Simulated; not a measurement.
# CdNiF3, r2SCAN0: a self-consistent calculation at fixed positions

Program: an electronic-structure code (development build), plane waves with its own PAW datasets. The cell is a known structure type with other elements put in, at an estimated volume. It was generated, and needn't be a real material.

## Input

Lengths are in Å, energies in eV and positions fractional. Keys for the starting density, mixing and convergence are left out.

```yaml
crystal:
  lattice:
    - [3.88997892, 0.0, 0.0]
    - [0.0, 3.88997892, 0.0]
    - [0.0, 0.0, 3.88997892]
  atoms:
    - { symbol: Cd, position: [0.0, 0.0, 0.0] }
    - { symbol: Ni, position: [0.5, 0.5, 0.5], spin: 2.0 }
    - { symbol: F, position: [0.0, 0.0, 0.5] }
    - { symbol: F, position: [0.5, 0.0, 0.0] }
    - { symbol: F, position: [0.0, 0.5, 0.0] }
kpoints:
  mp_grid: { grid: [3, 3, 3], shift: [0, 0, 0] }
magnetization:
  spin_polarized: true
scf:
  occupations: { method: cold, width: 0.0131 }
hamiltonian:
  pseudopotentials: { kind: paw }
  xc: r2scan0
basis:
  ecutwfc: 500
```

## Result

The hybrid ran on the mesh above. Its free energy and density were then corrected to a 5×5×5 mesh, by adding the change that an r2SCAN run showed between the two meshes.

- Free energy: -16535.3687 eV per cell, -3307.0737 eV per atom (its zero depends on the PAW datasets)
- Valence electrons: 59
- Spin: collinear
- Total spin moment of the cell: about 1.1 μB

Electrons near each atom are the smooth valence density's integral over a sphere (radii in Å: Cd 1.40, Ni 1.38, F 0.96). The spheres may overlap, only waves up to 11 Å⁻¹ are summed, and the values aren't ionic charges. The spin moments are the program's own, from other spheres that don't overlap.

| Atom | Electrons | Spin moment, μB |
|---|---|---|
| Cd 1 | 20.03 | 0.00 |
| Ni 2 | 16.74 | 0.98 |
| F 3 | 6.89 | 0.00 |
| F 4 | 6.89 | 0.00 |
| F 5 | 6.89 | 0.00 |

Long-wave Fourier components of the smooth valence density, as its integral over the cell times exp(-iG·r), in electrons:

| h k l | d, Å | Re | Im |
|---|---|---|---|
| 0 0 1 | 3.890 | 6.72 | 0.00 |
| 0 1 0 | 3.890 | 6.72 | 0.00 |
| 1 0 0 | 3.890 | 6.72 | 0.00 |
| 0 1 1 | 2.751 | 20.5 | 0.00 |
| 0 1 -1 | 2.751 | 20.7 | 0.00 |
| 1 0 1 | 2.751 | 20.7 | 0.00 |
| 1 0 -1 | 2.751 | 20.5 | 0.00 |
| 1 1 0 | 2.751 | 20.5 | 0.00 |
| 1 -1 0 | 2.751 | 20.7 | 0.00 |
| 1 1 1 | 2.246 | -14.5 | 0.00 |
| 1 1 -1 | 2.246 | -14.5 | 0.00 |
| 1 -1 1 | 2.246 | -14.7 | 0.00 |
| 1 -1 -1 | 2.246 | -14.5 | 0.00 |
| 0 0 2 | 1.945 | 31.4 | 0.00 |

This state isn't known to be the ground state.
